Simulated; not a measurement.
# LiCa, PBE: a self-consistent calculation at fixed positions

Program: an electronic-structure code (development build), plane waves with its own PAW datasets. The cell is a known structure type with other elements put in, at an estimated volume. It was generated, and needn't be a real material.

## Input

Lengths are in Å, energies in eV and positions fractional. Keys for the starting density, mixing and convergence are left out.

```yaml
crystal:
  lattice:
    - [3.415762, 0.0, 0.0]
    - [0.0, 3.415762, 0.0]
    - [0.0, 0.0, 3.415762]
  atoms:
    - { symbol: Li, position: [0.0, 0.0, 0.0] }
    - { symbol: Ca, position: [0.5, 0.5, 0.5] }
kpoints:
  mp_grid: { grid: [5, 5, 5], shift: [0.5, 0.5, 0.5] }
magnetization:
  spin_polarized: false
scf:
  occupations: { method: fermi_dirac, width: 0.0164 }
  lower_state_search: "off"
hamiltonian:
  pseudopotentials: { kind: paw }
  xc: pbe
basis:
  ecutwfc: 420
```

## Result

- Free energy: -2020.8026 eV per cell, -1010.4013 eV per atom (its zero depends on the PAW datasets)
- Energy extrapolated to zero smearing: -2020.8023 eV per cell
- Valence electrons: 13
- k-points at the start of the run: 10
- Spin: not polarised

Electrons near each atom are the smooth valence density's integral over a sphere (radii in Å: Li 1.40, Ca 1.40). The spheres may overlap, only waves up to 11 Å⁻¹ are summed, and the values aren't ionic charges.

| Atom | Electrons |
|---|---|
| Li 1 | 2.88 |
| Ca 2 | 8.57 |

Long-wave Fourier components of the smooth valence density, as its integral over the cell times exp(-iG·r), in electrons:

| h k l | d, Å | Re | Im |
|---|---|---|---|
| 0 0 1 | 3.416 | -4.15 | 0.00 |
| 0 1 0 | 3.416 | -4.15 | 0.00 |
| 1 0 0 | 3.416 | -4.15 | 0.00 |
| 0 1 1 | 2.415 | 6.20 | 0.00 |
| 0 1 -1 | 2.415 | 6.20 | 0.00 |
| 1 0 1 | 2.415 | 6.20 | 0.00 |
| 1 0 -1 | 2.415 | 6.20 | 0.00 |
| 1 1 0 | 2.415 | 6.20 | 0.00 |
| 1 -1 0 | 2.415 | 6.20 | 0.00 |
| 1 1 1 | 1.972 | -2.13 | 0.00 |
| 1 1 -1 | 1.972 | -2.13 | 0.00 |
| 1 -1 1 | 1.972 | -2.13 | 0.00 |
| 1 -1 -1 | 1.972 | -2.13 | 0.00 |
| 0 0 2 | 1.708 | 4.08 | 0.00 |

This state isn't known to be the ground state.
